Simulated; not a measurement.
# IrO, r2SCANh: a self-consistent calculation at fixed positions

Program: an electronic-structure code (development build), plane waves with its own PAW datasets. The cell is a known structure type with other elements put in, then strained and with its atoms displaced. It was generated, and needn't be a real material.

## Input

Lengths are in Å, energies in eV and positions fractional. Keys for the starting density, mixing and convergence are left out.

```yaml
crystal:
  lattice:
    - [-0.022942, 2.022031, 2.028866]
    - [2.038002, -0.040645, 2.04657]
    - [2.015647, 2.017379, -0.01829]
  atoms:
    - { symbol: Ir, position: [0.999354, 0.997029, 0.981024], spin: 1.0 }
    - { symbol: O, position: [0.503993, 0.428723, 0.528925] }
kpoints:
  mp_grid: { grid: [7, 7, 8], shift: [0, 0, 0] }
magnetization:
  spin_polarized: true
scf:
  occupations: { method: cold, width: 0.1469 }
hamiltonian:
  pseudopotentials: { kind: paw }
  xc: r2scanh
basis:
  ecutwfc: 500
```

## Result

- Free energy: -12509.1473 eV per cell, -6254.5736 eV per atom (its zero depends on the PAW datasets)
- Energy extrapolated to zero smearing: -12509.1480 eV per cell
- Valence electrons: 23
- k-points at the start of the run: 197
- Spin: collinear
- Total spin moment of the cell: about 0.0 μB

Electrons near each atom are the smooth valence density's integral over a sphere (radii in Å: Ir 1.40, O 0.95). The spheres may overlap, only waves up to 11 Å⁻¹ are summed, and the values aren't ionic charges. The spin moments are the program's own, from other spheres that don't overlap.

| Atom | Electrons | Spin moment, μB |
|---|---|---|
| Ir 1 | 17.02 | 0.03 |
| O 2 | 6.06 | 0.01 |

Long-wave Fourier components of the smooth valence density, as its integral over the cell times exp(-iG·r), in electrons:

| h k l | d, Å | Re | Im |
|---|---|---|---|
| 0 1 0 | 2.389 | 4.43 | -1.47 |
| 1 0 0 | 2.361 | 4.01 | 0.12 |
| 0 0 1 | 2.354 | 3.97 | 1.57 |
| 1 1 1 | 2.326 | 3.92 | 0.20 |
| 1 1 0 | 2.047 | 8.88 | 1.40 |
| 1 0 1 | 2.039 | 8.99 | 0.11 |
| 0 1 1 | 2.038 | 8.90 | 1.63 |
| 1 -1 0 | 1.458 | 4.24 | -0.83 |
| 0 1 -1 | 1.458 | 4.08 | 0.76 |
| 1 0 -1 | 1.444 | 4.28 | -0.03 |
| 1 2 1 | 1.444 | 3.88 | 1.50 |
| 2 1 1 | 1.432 | 4.16 | 0.73 |
| 1 1 2 | 1.426 | 4.06 | 0.74 |
| 1 -1 1 | 1.244 | 0.45 | 0.82 |

This state isn't known to be the ground state.
